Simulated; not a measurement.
# Tl4Sr2Si4, r2SCAN: a self-consistent calculation at fixed positions

Program: an electronic-structure code (development build), plane waves with its own PAW datasets. The cell is disordered. It was generated, and needn't be a real material.

## Input

Lengths are in Å, energies in eV and positions fractional. Keys for the starting density, mixing and convergence are left out.

```yaml
crystal:
  lattice:
    - [6.400857, -0.713367, 0.398837]
    - [0.364819, 5.914715, 0.607087]
    - [-0.84321, 1.273089, 6.456516]
  atoms:
    - { symbol: Tl, position: [0.985623, 0.024687, 0.979038] }
    - { symbol: Tl, position: [0.010976, 0.534758, 0.231613] }
    - { symbol: Tl, position: [0.24371, 0.430982, 0.782298] }
    - { symbol: Tl, position: [0.677609, 0.546578, 0.902042] }
    - { symbol: Sr, position: [0.500735, 0.643033, 0.32573] }
    - { symbol: Sr, position: [0.557359, 0.078153, 0.675473] }
    - { symbol: Si, position: [0.207584, 0.023128, 0.35539] }
    - { symbol: Si, position: [0.827305, 0.103973, 0.318045] }
    - { symbol: Si, position: [0.483673, 0.154158, 0.105097] }
    - { symbol: Si, position: [0.9411, 0.715196, 0.552241] }
kpoints:
  mp_grid: { grid: [3, 3, 3], shift: [0.0, 0.0, 0.5] }
magnetization:
  spin_polarized: false
scf:
  occupations: { method: fermi_dirac }
  lower_state_search: "off"
hamiltonian:
  pseudopotentials: { kind: paw }
  xc: r2scan
basis:
  ecutwfc: 500
```

## Result

- Free energy: -55498.5280 eV per cell, -5549.8528 eV per atom (its zero depends on the PAW datasets)
- Energy extrapolated to zero smearing: -55498.4477 eV per cell
- Valence electrons: 88
- k-points at the start of the run: 14
- Spin: not polarised

Electrons near each atom are the smooth valence density's integral over a sphere (radii in Å: Tl 1.40, Sr 1.40, Si 1.40). The spheres may overlap, only waves up to 11 Å⁻¹ are summed, and the values aren't ionic charges.

| Atom | Electrons |
|---|---|
| Tl 1 | 11.42 |
| Tl 2 | 11.45 |
| Tl 3 | 11.42 |
| Tl 4 | 11.47 |
| Sr 5 | 8.10 |
| Sr 6 | 8.11 |
| Si 7 | 3.30 |
| Si 8 | 3.39 |
| Si 9 | 3.37 |
| Si 10 | 3.22 |

Long-wave Fourier components of the smooth valence density, as its integral over the cell times exp(-iG·r), in electrons:

| h k l | d, Å | Re | Im |
|---|---|---|---|
| 1 0 0 | 6.427 | 4.16 | 2.55 |
| 0 0 1 | 6.346 | 12.6 | 1.67 |
| 0 1 0 | 5.714 | -11.7 | -0.04 |
| 0 1 1 | 4.997 | 6.49 | -2.73 |
| 1 0 -1 | 4.704 | 7.24 | 13.9 |
| 1 0 1 | 4.349 | 9.43 | -4.73 |
| 1 -1 0 | 4.311 | 7.15 | 2.96 |
| 1 1 0 | 4.231 | -3.12 | 3.10 |
| 1 -1 -1 | 4.104 | 14.0 | -11.3 |
| 1 1 1 | 3.804 | -1.27 | -6.59 |
| 0 1 -1 | 3.756 | -9.93 | -4.25 |
| 1 1 -1 | 3.292 | 13.8 | -3.35 |
| 2 0 0 | 3.214 | 11.7 | -7.92 |
| 1 -1 1 | 3.196 | 9.85 | 4.73 |

This state isn't known to be the ground state.
